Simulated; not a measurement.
# TeCdN3O6, LDA: a self-consistent calculation at fixed positions

Program: an electronic-structure code (development build), plane waves with its own PAW datasets. The cell is a known structure type with other elements put in, at an estimated volume. It was generated, and needn't be a real material.

## Input

Lengths are in Å, energies in eV and positions fractional. Keys for the starting density, mixing and convergence are left out.

```yaml
crystal:
  lattice:
    - [5.192336, 0.0, 0.0]
    - [0.0, 5.192336, 0.0]
    - [0.0, 0.0, 5.192336]
  atoms:
    - { symbol: Te, position: [0.0, 0.0, 0.0] }
    - { symbol: Cd, position: [0.5, 0.5, 0.5] }
    - { symbol: "N", position: [0.0, 0.5, 0.5] }
    - { symbol: "N", position: [0.5, 0.0, 0.5] }
    - { symbol: "N", position: [0.5, 0.5, 0.0] }
    - { symbol: O, position: [0.0, 0.24, 0.5] }
    - { symbol: O, position: [0.0, 0.76, 0.5] }
    - { symbol: O, position: [0.5, 0.0, 0.24] }
    - { symbol: O, position: [0.5, 0.0, 0.76] }
    - { symbol: O, position: [0.24, 0.5, 0.0] }
    - { symbol: O, position: [0.76, 0.5, 0.0] }
kpoints:
  mp_grid: { grid: [4, 4, 4], shift: [0.0, 0.0, 0.0] }
magnetization:
  spin_polarized: false
scf:
  occupations: { method: fermi_dirac, width: 0.0794 }
  lower_state_search: "off"
hamiltonian:
  pseudopotentials: { kind: paw }
  xc: lda
basis:
  ecutwfc: 420
```

## Result

- Free energy: -19372.1186 eV per cell, -1761.1017 eV per atom (its zero depends on the PAW datasets)
- Energy extrapolated to zero smearing: -19372.0024 eV per cell
- Valence electrons: 87
- k-points at the start of the run: 11
- Spin: not polarised

Electrons near each atom are the smooth valence density's integral over a sphere (radii in Å: Te 1.40, Cd 1.40, N 1.02, O 0.95). The spheres may overlap, only waves up to 11 Å⁻¹ are summed, and the values aren't ionic charges.

| Atom | Electrons |
|---|---|
| Te 1 | 13.77 |
| Cd 2 | 18.63 |
| N 3 | 5.35 |
| N 4 | 5.35 |
| N 5 | 5.35 |
| O 6 | 5.61 |
| O 7 | 5.61 |
| O 8 | 5.61 |
| O 9 | 5.61 |
| O 10 | 5.61 |
| O 11 | 5.61 |

Long-wave Fourier components of the smooth valence density, as its integral over the cell times exp(-iG·r), in electrons:

| h k l | d, Å | Re | Im |
|---|---|---|---|
| 0 0 1 | 5.192 | -7.69 | 0.00 |
| 0 1 0 | 5.192 | -7.69 | 0.00 |
| 1 0 0 | 5.192 | -7.69 | 0.00 |
| 0 1 1 | 3.671 | 12.8 | 0.00 |
| 0 1 -1 | 3.671 | 12.8 | 0.00 |
| 1 0 1 | 3.671 | 12.8 | 0.00 |
| 1 0 -1 | 3.671 | 12.8 | 0.00 |
| 1 1 0 | 3.671 | 12.8 | 0.00 |
| 1 -1 0 | 3.671 | 12.8 | 0.00 |
| 1 1 1 | 2.998 | 3.47 | 0.00 |
| 1 1 -1 | 2.998 | 3.47 | 0.00 |
| 1 -1 1 | 2.998 | 3.47 | 0.00 |
| 1 -1 -1 | 2.998 | 3.47 | 0.00 |
| 0 0 2 | 2.596 | 35.8 | 0.00 |

This state isn't known to be the ground state.
